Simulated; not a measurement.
# TmPd3, PBE +U: a self-consistent calculation at fixed positions

Program: an electronic-structure code (development build), plane waves with its own PAW datasets. The cell is a crystal's, with a point defect. It was generated, and needn't be a real material.

## Input

Lengths are in Å, energies in eV and positions fractional. Keys for the starting density, mixing and convergence are left out.

```yaml
crystal:
  lattice:
    - [4.06756, -0.010662, 0.004322]
    - [-0.010662, 4.050654, 0.021212]
    - [0.004322, 0.021212, 4.042872]
  atoms:
    - { symbol: Tm, position: [0.999098, 0.495994, 0.472559], spin: 2.0 }
    - { symbol: Pd, position: [0.518051, 0.983886, 0.530073], spin: 1.0 }
    - { symbol: Pd, position: [0.483665, 0.497185, 0.022823], spin: 1.0 }
    - { symbol: Pd, position: [0.006018, 0.004139, 0.02031], spin: 1.0 }
kpoints:
  mp_grid: { grid: [5, 5, 5], shift: [0.5, 0.5, 0.5] }
magnetization:
  spin_polarized: true
scf:
  occupations: { method: fermi_dirac }
hamiltonian:
  pseudopotentials: { kind: paw }
  xc: pbe
  hubbard:
    projectors: all-electron-ortho-atomic
    sites: [{ species: Tm, l: f, u_eff: 6.13 }]
basis:
  ecutwfc: 420
```

## Result

- Free energy: -33832.0784 eV per cell, -8458.0196 eV per atom (its zero depends on the PAW datasets)
- Energy extrapolated to zero smearing: -33832.0433 eV per cell
- Valence electrons: 77
- k-points at the start of the run: 63
- Spin: collinear
- Total spin moment of the cell: about 2.0 μB

Electrons near each atom are the smooth valence density's integral over a sphere (radii in Å: Tm 1.40, Pd 1.40). The spheres may overlap, only waves up to 11 Å⁻¹ are summed, and the values aren't ionic charges. The spin moments are the program's own, from other spheres that don't overlap.

| Atom | Electrons | Spin moment, μB |
|---|---|---|
| Tm 1 | 20.96 | 1.98 |
| Pd 2 | 17.38 | 0.01 |
| Pd 3 | 17.40 | 0.01 |
| Pd 4 | 17.40 | 0.01 |

Eigenvalues of the Hubbard occupation matrices (spin up; spin down):

- Tm 1 4f: 1.00 1.00 1.00 1.00 1.00 1.00 1.00; 0.02 0.03 1.00 1.00 1.00 1.00 1.00

Long-wave Fourier components of the smooth valence density, as its integral over the cell times exp(-iG·r), in electrons:

| h k l | d, Å | Re | Im |
|---|---|---|---|
| 1 0 0 | 4.067 | 4.16 | -0.28 |
| 0 1 0 | 4.050 | -4.07 | 0.35 |
| 0 0 1 | 4.043 | -3.75 | -4.30 |
| 1 -1 0 | 2.878 | -3.70 | 3.54 |
| 0 1 1 | 2.877 | 3.62 | 3.66 |
| 1 0 1 | 2.870 | -4.33 | -7.45 |
| 1 0 -1 | 2.864 | -3.44 | 1.63 |
| 1 1 0 | 2.863 | -4.01 | 0.31 |
| 0 1 -1 | 2.846 | 4.31 | -6.09 |
| 1 -1 -1 | 2.351 | 40.1 | 0.40 |
| 1 1 1 | 2.346 | 39.9 | -1.14 |
| 1 -1 1 | 2.338 | 39.4 | -3.40 |
| 1 1 -1 | 2.326 | 39.6 | 2.70 |
| 2 0 0 | 2.034 | 34.0 | -0.60 |

This state isn't known to be the ground state. An open f shell has many self-consistent states, and a run often ends in a higher one.
